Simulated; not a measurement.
# Pt4As8, a composed functional: a self-consistent calculation at fixed positions

Program: an electronic-structure code (development build), plane waves with its own PAW datasets. The cell matches entry 5910039 of the Crystallography Open Database, at 1.015 times its volume per atom.

## Input

Lengths are in Å, energies in eV and positions fractional. Keys for the starting density, mixing and convergence are left out.

```yaml
crystal:
  lattice:
    - [5.97946974, 0.0, 0.0]
    - [0.0, 5.97946974, 0.0]
    - [0.0, 0.0, 5.97946974]
  atoms:
    - { symbol: Pt, position: [0.0, 0.0, 0.0] }
    - { symbol: Pt, position: [0.5, 0.0, 0.5] }
    - { symbol: Pt, position: [0.5, 0.5, 0.0] }
    - { symbol: Pt, position: [0.0, 0.5, 0.5] }
    - { symbol: As, position: [0.39, 0.39, 0.39] }
    - { symbol: As, position: [0.11, 0.61, 0.89] }
    - { symbol: As, position: [0.89, 0.11, 0.61] }
    - { symbol: As, position: [0.61, 0.89, 0.11] }
    - { symbol: As, position: [0.61, 0.61, 0.61] }
    - { symbol: As, position: [0.89, 0.39, 0.11] }
    - { symbol: As, position: [0.11, 0.89, 0.39] }
    - { symbol: As, position: [0.39, 0.11, 0.89] }
kpoints:
  mp_grid: { grid: [3, 3, 3], shift: [0.0, 0.0, 0.0] }
magnetization:
  spin_polarized: false
scf:
  occupations: { method: fermi_dirac, width: 0.1065 }
  lower_state_search: "off"
hamiltonian:
  pseudopotentials: { kind: paw }
  xc: { exchange: pbe, correlation: pbe }
basis:
  ecutwfc: 420
```

## Result

- Free energy: -88946.6817 eV per cell, -7412.2235 eV per atom (its zero depends on the PAW datasets)
- Energy extrapolated to zero smearing: -88946.6676 eV per cell
- Valence electrons: 192
- k-points at the start of the run: 4
- Spin: not polarised

Electrons near each atom are the smooth valence density's integral over a sphere (radii in Å: Pt 1.40, As 1.40). The spheres may overlap, only waves up to 11 Å⁻¹ are summed, and the values aren't ionic charges.

| Atom | Electrons |
|---|---|
| Pt 1 | 17.24 |
| Pt 2 | 17.24 |
| Pt 3 | 17.24 |
| Pt 4 | 17.24 |
| As 5 | 14.36 |
| As 6 | 14.36 |
| As 7 | 14.36 |
| As 8 | 14.36 |
| As 9 | 14.36 |
| As 10 | 14.36 |
| As 11 | 14.36 |
| As 12 | 14.36 |

Long-wave Fourier components of the smooth valence density, as its integral over the cell times exp(-iG·r), in electrons:

| h k l | d, Å | Re | Im |
|---|---|---|---|
| 1 1 1 | 3.452 | 8.74 | 0.00 |
| 1 1 -1 | 3.452 | 8.74 | 0.00 |
| 1 -1 1 | 3.452 | 8.74 | 0.00 |
| 1 -1 -1 | 3.452 | 8.74 | 0.00 |
| 0 0 2 | 2.990 | 58.3 | 0.00 |
| 0 2 0 | 2.990 | 58.3 | 0.00 |
| 2 0 0 | 2.990 | 58.3 | 0.00 |
| 0 2 1 | 2.674 | 46.3 | 0.00 |
| 0 2 -1 | 2.674 | -46.3 | 0.00 |
| 1 0 2 | 2.674 | 46.3 | 0.00 |
| 1 0 -2 | 2.674 | -46.3 | 0.00 |
| 2 1 0 | 2.674 | 46.3 | 0.00 |
| 2 -1 0 | 2.674 | -46.3 | 0.00 |
| 1 2 1 | 2.441 | -33.2 | 0.00 |

This state isn't known to be the ground state.
